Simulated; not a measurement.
# Si4O8, r2SCAN: a self-consistent calculation at fixed positions

Program: an electronic-structure code (development build), plane waves with its own PAW datasets. The cell matches entry 9006302 of the Crystallography Open Database, at 0.997 times its volume per atom.

## Input

Lengths are in Å, energies in eV and positions fractional. Keys for the starting density, mixing and convergence are left out.

```yaml
crystal:
  lattice:
    - [4.70324535, 0.0, 0.0]
    - [0.0, 5.52238242, 0.0]
    - [-1.53169643, 0.0, 4.76080471]
  atoms:
    - { symbol: Si, position: [0.0, 0.5, 0.0] }
    - { symbol: Si, position: [0.53662, 0.5, 0.53762] }
    - { symbol: Si, position: [0.95079, 0.0, 0.21653] }
    - { symbol: Si, position: [0.54481, 0.0, 0.5583] }
    - { symbol: O, position: [0.30313, 0.0, 0.2568] }
    - { symbol: O, position: [0.46696, 0.74682, 0.68687] }
    - { symbol: O, position: [0.46696, 0.25318, 0.68687] }
    - { symbol: O, position: [0.90747, 0.5, 0.65132] }
    - { symbol: O, position: [0.82996, 0.25443, 0.05792] }
    - { symbol: O, position: [0.82996, 0.74557, 0.05792] }
    - { symbol: O, position: [0.87559, 0.0, 0.51469] }
    - { symbol: O, position: [0.35985, 0.5, 0.19218] }
kpoints:
  mp_grid: { grid: [4, 3, 4], shift: [0.0, 0.5, 0.0] }
magnetization:
  spin_polarized: false
scf:
  occupations: { method: fermi_dirac }
  lower_state_search: "off"
hamiltonian:
  pseudopotentials: { kind: paw }
  xc: r2scan
basis:
  ecutwfc: 500
```

## Result

- Free energy: -7115.3790 eV per cell, -592.9483 eV per atom (its zero depends on the PAW datasets)
- Energy extrapolated to zero smearing: -7115.3790 eV per cell
- Valence electrons: 64
- k-points at the start of the run: 20
- Spin: not polarised

Electrons near each atom are the smooth valence density's integral over a sphere (radii in Å: Si 1.40, O 0.95). The spheres may overlap, only waves up to 11 Å⁻¹ are summed, and the values aren't ionic charges.

| Atom | Electrons |
|---|---|
| Si 1 | 6.69 |
| Si 2 | 6.87 |
| Si 3 | 7.27 |
| Si 4 | 7.44 |
| O 5 | 6.08 |
| O 6 | 6.02 |
| O 7 | 6.02 |
| O 8 | 5.96 |
| O 9 | 6.02 |
| O 10 | 6.02 |
| O 11 | 6.00 |
| O 12 | 5.93 |

Long-wave Fourier components of the smooth valence density, as its integral over the cell times exp(-iG·r), in electrons:

| h k l | d, Å | Re | Im |
|---|---|---|---|
| 0 1 0 | 5.522 | -0.51 | 0.00 |
| 0 0 1 | 4.761 | -2.47 | -0.28 |
| 1 0 0 | 4.477 | -2.16 | 6.16 |
| 1 0 -1 | 3.914 | 11.9 | 6.94 |
| 0 1 1 | 3.606 | -5.32 | -5.27 |
| 0 1 -1 | 3.606 | -5.32 | 5.27 |
| 1 1 0 | 3.478 | 0.93 | 0.00 |
| 1 -1 0 | 3.478 | 0.93 | 0.00 |
| 1 1 -1 | 3.193 | -1.85 | 4.42 |
| 1 -1 -1 | 3.193 | -1.85 | 4.42 |
| 1 0 1 | 2.854 | -1.77 | -1.17 |
| 0 2 0 | 2.761 | 2.30 | 0.00 |
| 1 1 1 | 2.536 | 0.32 | -4.40 |
| 1 -1 1 | 2.536 | 0.32 | -4.40 |

This state isn't known to be the ground state.
